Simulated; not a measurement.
# LaBAl2Ru2, PBE: a self-consistent calculation at fixed positions

Program: an electronic-structure code (development build), plane waves with its own PAW datasets. The cell is strained, with displaced atoms. It was generated, and needn't be a real material.

## Input

Lengths are in Å, energies in eV and positions fractional. Keys for the starting density, mixing and convergence are left out.

```yaml
crystal:
  lattice:
    - [4.125862, -0.07134, 0.045332]
    - [-0.07134, 4.159313, -0.125868]
    - [0.060952, -0.169238, 5.693464]
  atoms:
    - { symbol: La, position: [0.008208, 0.995071, 0.473157] }
    - { symbol: B, position: [0.996015, 0.011181, 0.008077] }
    - { symbol: Al, position: [0.489992, 0.536698, 0.257758] }
    - { symbol: Al, position: [0.514842, 0.506116, 0.744219] }
    - { symbol: Ru, position: [0.998841, 0.499909, 0.970649] }
    - { symbol: Ru, position: [0.506483, 0.024675, 0.998405] }
kpoints:
  mp_grid: { grid: [5, 4, 3], shift: [0.5, 0.0, 0.0] }
magnetization:
  spin_polarized: false
scf:
  occupations: { method: fermi_dirac }
  lower_state_search: "off"
hamiltonian:
  pseudopotentials: { kind: paw }
  xc: pbe
basis:
  ecutwfc: 420
```

## Result

- Free energy: -19241.5945 eV per cell, -3206.9324 eV per atom (its zero depends on the PAW datasets)
- Energy extrapolated to zero smearing: -19241.5606 eV per cell
- Valence electrons: 52
- k-points at the start of the run: 31
- Spin: not polarised

Electrons near each atom are the smooth valence density's integral over a sphere (radii in Å: La 1.40, B 1.15, Al 1.40, Ru 1.40). The spheres may overlap, only waves up to 11 Å⁻¹ are summed, and the values aren't ionic charges.

| Atom | Electrons |
|---|---|
| La 1 | 8.28 |
| B 2 | 3.24 |
| Al 3 | 2.39 |
| Al 4 | 2.55 |
| Ru 5 | 15.55 |
| Ru 6 | 15.57 |

Long-wave Fourier components of the smooth valence density, as its integral over the cell times exp(-iG·r), in electrons:

| h k l | d, Å | Re | Im |
|---|---|---|---|
| 0 0 1 | 5.685 | 21.7 | 1.20 |
| 0 1 0 | 4.152 | 5.50 | -1.47 |
| 1 0 0 | 4.123 | 5.60 | 0.35 |
| 0 1 -1 | 3.452 | -3.34 | 0.89 |
| 1 0 1 | 3.370 | -3.42 | 1.79 |
| 1 0 -1 | 3.306 | -2.97 | -0.18 |
| 0 1 1 | 3.262 | -2.69 | -4.63 |
| 1 -1 0 | 2.976 | -12.9 | -1.21 |
| 1 1 0 | 2.878 | -12.6 | 1.46 |
| 0 0 2 | 2.842 | 21.4 | 4.55 |
| 1 -1 1 | 2.701 | -19.2 | -2.95 |
| 1 1 -1 | 2.596 | -18.2 | 3.73 |
| 1 -1 -1 | 2.577 | -18.2 | 1.44 |
| 1 1 1 | 2.540 | -17.7 | -0.53 |

This state isn't known to be the ground state.
